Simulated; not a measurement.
# Rb2O6N2, PBEsol: a self-consistent calculation at fixed positions

Program: an electronic-structure code (development build), plane waves with its own PAW datasets. The cell is strained, with displaced atoms. It was generated, and needn't be a real material.

## Input

Lengths are in Å, energies in eV and positions fractional. Keys for the starting density, mixing and convergence are left out.

```yaml
crystal:
  lattice:
    - [5.781709, 0.002942, -0.003835]
    - [0.00269, 5.282904, -0.008856]
    - [-0.003247, -0.008202, 4.90271]
  atoms:
    - { symbol: Rb, position: [0.020592, 0.492751, 0.594551] }
    - { symbol: Rb, position: [0.494966, 0.008629, 0.388675] }
    - { symbol: O, position: [0.992956, 0.993053, 0.240534] }
    - { symbol: O, position: [0.501938, 0.499565, 0.729039] }
    - { symbol: O, position: [0.193221, 0.002677, 0.8465] }
    - { symbol: O, position: [0.812167, 0.98604, 0.867733] }
    - { symbol: O, position: [0.682869, 0.509321, 0.116763] }
    - { symbol: O, position: [0.305254, 0.486901, 0.117433] }
    - { symbol: "N", position: [0.0054, 0.005916, 0.98886] }
    - { symbol: "N", position: [0.501032, 0.465831, 0.001619] }
kpoints:
  mp_grid: { grid: [3, 4, 4], shift: [0.0, 0.0, 0.5] }
magnetization:
  spin_polarized: false
scf:
  occupations: { method: gaussian, width: 0.0138 }
  lower_state_search: "off"
hamiltonian:
  pseudopotentials: { kind: paw }
  xc: pbesol
basis:
  ecutwfc: 420
```

## Result

- Free energy: -10550.7378 eV per cell, -1055.0738 eV per atom (its zero depends on the PAW datasets)
- Energy extrapolated to zero smearing: -10550.7378 eV per cell
- Valence electrons: 64
- k-points at the start of the run: 24
- Spin: not polarised

Electrons near each atom are the smooth valence density's integral over a sphere (radii in Å: Rb 1.40, O 0.95, N 1.02). The spheres may overlap, only waves up to 11 Å⁻¹ are summed, and the values aren't ionic charges.

| Atom | Electrons |
|---|---|
| Rb 1 | 7.46 |
| Rb 2 | 7.46 |
| O 3 | 6.00 |
| O 4 | 5.79 |
| O 5 | 5.88 |
| O 6 | 5.93 |
| O 7 | 6.03 |
| O 8 | 5.92 |
| N 9 | 6.62 |
| N 10 | 6.54 |

Long-wave Fourier components of the smooth valence density, as the integral over the cell of the density times exp(-iG·r), in electrons:

| h k l | d, Å | Re | Im |
|---|---|---|---|
| 1 0 0 | 5.782 | -0.20 | -1.16 |
| 0 1 0 | 5.283 | 0.09 | -1.22 |
| 0 0 1 | 4.903 | 11.9 | 0.93 |
| 1 1 0 | 3.902 | 12.3 | 1.69 |
| 1 -1 0 | 3.898 | 14.8 | -0.43 |
| 1 0 -1 | 3.742 | -0.62 | -1.10 |
| 1 0 1 | 3.737 | 0.87 | 3.00 |
| 0 1 -1 | 3.600 | 0.36 | 1.27 |
| 0 1 1 | 3.588 | 0.04 | -1.75 |
| 1 1 -1 | 3.058 | 15.2 | -0.28 |
| 1 -1 1 | 3.054 | 17.3 | 0.20 |
| 1 -1 -1 | 3.049 | 17.3 | -1.34 |
| 1 1 1 | 3.048 | 16.6 | 1.52 |
| 2 0 0 | 2.891 | 9.19 | -0.95 |

This state isn't known to be the ground state.
